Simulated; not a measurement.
# MnCl2, HSE06: a self-consistent calculation at fixed positions

Program: an electronic-structure code (development build), plane waves with its own PAW datasets. The cell is strained, with displaced atoms. It was generated, and needn't be a real material.

## Input

Lengths are in Å, energies in eV and positions fractional. Keys for the starting density, mixing and convergence are left out.

```yaml
crystal:
  lattice:
    - [3.771608, 0.095727, -0.028331]
    - [-1.802902, 2.989934, 0.083758]
    - [-0.100027, -1.898241, 5.755216]
  atoms:
    - { symbol: Mn, position: [0.046493, 0.049029, 0.037526], spin: 4.5 }
    - { symbol: Cl, position: [0.263578, 0.664617, 0.785854] }
    - { symbol: Cl, position: [0.646122, 0.487688, 0.203038] }
kpoints:
  mp_grid: { grid: [6, 6, 3], shift: [0, 0, 0] }
magnetization:
  spin_polarized: true
scf:
  occupations: { method: fermi_dirac }
hamiltonian:
  pseudopotentials: { kind: paw }
  xc: hse06
basis:
  ecutwfc: 420
```

## Result

- Free energy: -6061.5631 eV per cell, -2020.5210 eV per atom (its zero depends on the PAW datasets)
- Energy extrapolated to zero smearing: -6061.5631 eV per cell
- Valence electrons: 29
- k-points at the start of the run: 56
- Spin: collinear
- Total spin moment of the cell: about 5.0 μB

Electrons near each atom are the smooth valence density's integral over a sphere (radii in Å: Mn 1.40, Cl 1.28). The spheres may overlap, only waves up to 11 Å⁻¹ are summed, and the values aren't ionic charges. The spin moments are the program's own, from other spheres that don't overlap.

| Atom | Electrons | Spin moment, μB |
|---|---|---|
| Mn 1 | 14.53 | 3.99 |
| Cl 2 | 6.34 | 0.11 |
| Cl 3 | 6.54 | 0.10 |

Long-wave Fourier components of the smooth valence density, as the integral over the cell of the density times exp(-iG·r), in electrons:

| h k l | d, Å | Re | Im |
|---|---|---|---|
| 0 0 1 | 5.797 | 15.8 | -2.88 |
| 1 0 0 | 3.228 | 7.53 | -3.90 |
| 1 -1 0 | 3.097 | 9.49 | -0.83 |
| 1 0 -1 | 3.058 | 3.36 | -2.45 |
| 0 1 -1 | 2.965 | 12.0 | -1.73 |
| 1 -1 1 | 2.908 | 5.21 | -7.11 |
| 0 1 0 | 2.905 | 4.57 | -0.44 |
| 0 0 2 | 2.898 | 3.31 | -5.03 |
| 1 0 1 | 2.630 | 12.6 | -3.38 |
| 1 -1 -1 | 2.585 | 12.8 | 5.65 |
| 0 1 -2 | 2.436 | 13.1 | -1.04 |
| 1 0 -2 | 2.374 | 7.93 | 1.36 |
| 0 1 1 | 2.339 | 4.50 | -3.07 |
| 1 -1 2 | 2.283 | 6.70 | -4.92 |

This state isn't known to be the ground state.
